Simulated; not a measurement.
# Sr2F2Nb2P2, r2SCAN: a self-consistent calculation at fixed positions

Program: an electronic-structure code (development build), plane waves with its own PAW datasets. The cell is a known structure type with other elements put in, at an estimated volume. It was generated, and needn't be a real material.

## Input

Lengths are in Å, energies in eV and positions fractional. Keys for the starting density, mixing and convergence are left out.

```yaml
crystal:
  lattice:
    - [4.043932, 0.0, 0.0]
    - [0.0, 4.043932, 0.0]
    - [0.0, 0.0, 9.039082]
  atoms:
    - { symbol: Sr, position: [0.25, 0.25, 0.3424] }
    - { symbol: Sr, position: [0.75, 0.75, 0.6576] }
    - { symbol: F, position: [0.25, 0.75, 0.5] }
    - { symbol: F, position: [0.75, 0.25, 0.5] }
    - { symbol: Nb, position: [0.25, 0.75, 0.0] }
    - { symbol: Nb, position: [0.75, 0.25, 0.0] }
    - { symbol: P, position: [0.75, 0.75, 0.1642] }
    - { symbol: P, position: [0.25, 0.25, 0.8358] }
kpoints:
  mp_grid: { grid: [5, 5, 2], shift: [0.5, 0.5, 0.5] }
magnetization:
  spin_polarized: false
scf:
  occupations: { method: fermi_dirac }
  lower_state_search: "off"
hamiltonian:
  pseudopotentials: { kind: paw }
  xc: r2scan
basis:
  ecutwfc: 500
```

## Result

- Free energy: -19387.0491 eV per cell, -2423.3811 eV per atom (its zero depends on the PAW datasets)
- Energy extrapolated to zero smearing: -19386.9981 eV per cell
- Valence electrons: 70
- k-points at the start of the run: 6
- Spin: not polarised

Electrons near each atom are the smooth valence density's integral over a sphere (radii in Å: Sr 1.40, F 0.96, Nb 1.40, P 1.39). The spheres may overlap, only waves up to 11 Å⁻¹ are summed, and the values aren't ionic charges.

| Atom | Electrons |
|---|---|
| Sr 1 | 8.05 |
| Sr 2 | 8.05 |
| F 3 | 6.76 |
| F 4 | 6.76 |
| Nb 5 | 11.60 |
| Nb 6 | 11.60 |
| P 7 | 4.91 |
| P 8 | 4.91 |

Long-wave Fourier components of the smooth valence density, as its integral over the cell times exp(-iG·r), in electrons:

| h k l | d, Å | Re | Im |
|---|---|---|---|
| 0 0 1 | 9.039 | 5.12 | 0.00 |
| 0 0 2 | 4.519 | 23.4 | 0.00 |
| 0 1 1 | 3.691 | -5.10 | 0.00 |
| 0 1 -1 | 3.691 | 5.10 | 0.00 |
| 1 0 1 | 3.691 | -5.10 | 0.00 |
| 1 0 -1 | 3.691 | 5.10 | 0.00 |
| 0 1 2 | 3.014 | 11.8 | 0.00 |
| 0 1 -2 | 3.014 | -11.8 | 0.00 |
| 1 0 2 | 3.014 | 11.8 | 0.00 |
| 1 0 -2 | 3.014 | -11.8 | 0.00 |
| 0 0 3 | 3.013 | 8.10 | 0.00 |
| 1 1 0 | 2.860 | 11.5 | 0.00 |
| 1 -1 0 | 2.860 | -11.5 | 0.00 |
| 1 1 1 | 2.726 | 4.58 | 0.00 |

This state isn't known to be the ground state.
